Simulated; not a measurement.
# CZr, r2SCAN: a self-consistent calculation at fixed positions

Program: an electronic-structure code (development build), plane waves with its own PAW datasets. The cell matches entry 1562921 of the Crystallography Open Database, at 1.010 times its volume per atom.

## Input

Lengths are in Å, energies in eV and positions fractional. Keys for the starting density, mixing and convergence are left out.

```yaml
crystal:
  lattice:
    - [0.0, 2.35794104, 2.35794104]
    - [2.35794104, 0.0, 2.35794104]
    - [2.35794104, 2.35794104, 0.0]
  atoms:
    - { symbol: C, position: [0.0, 0.0, 0.0] }
    - { symbol: Zr, position: [0.5, 0.5, 0.5] }
kpoints:
  mp_grid: { grid: [7, 7, 7], shift: [0.0, 0.0, 0.0] }
magnetization:
  spin_polarized: false
scf:
  occupations: { method: fermi_dirac }
  lower_state_search: "off"
hamiltonian:
  pseudopotentials: { kind: paw }
  xc: r2scan
basis:
  ecutwfc: 500
```

## Result

- Free energy: -4448.7106 eV per cell, -2224.3553 eV per atom (its zero depends on the PAW datasets)
- Energy extrapolated to zero smearing: -4448.7054 eV per cell
- Valence electrons: 16
- k-points at the start of the run: 20
- Spin: not polarised

Electrons near each atom are the smooth valence density's integral over a sphere (radii in Å: C 1.06, Zr 1.40). The spheres may overlap, only waves up to 11 Å⁻¹ are summed, and the values aren't ionic charges.

| Atom | Electrons |
|---|---|
| C 1 | 3.86 |
| Zr 2 | 10.21 |

Long-wave Fourier components of the smooth valence density, as its integral over the cell times exp(-iG·r), in electrons:

| h k l | d, Å | Re | Im |
|---|---|---|---|
| 0 0 1 | 2.723 | -3.05 | 0.00 |
| 0 1 0 | 2.723 | -3.05 | 0.00 |
| 1 0 0 | 2.723 | -3.05 | 0.00 |
| 1 1 1 | 2.723 | -3.05 | 0.00 |
| 0 1 1 | 2.358 | 6.00 | 0.00 |
| 1 0 1 | 2.358 | 6.00 | 0.00 |
| 1 1 0 | 2.358 | 6.00 | 0.00 |
| 1 2 1 | 1.667 | 2.67 | 0.00 |
| 2 1 1 | 1.667 | 2.67 | 0.00 |
| 0 1 -1 | 1.667 | 2.67 | 0.00 |
| 1 0 -1 | 1.667 | 2.67 | 0.00 |
| 1 1 2 | 1.667 | 2.67 | 0.00 |
| 1 -1 0 | 1.667 | 2.67 | 0.00 |
| 0 1 2 | 1.422 | -0.87 | 0.00 |

This state isn't known to be the ground state.
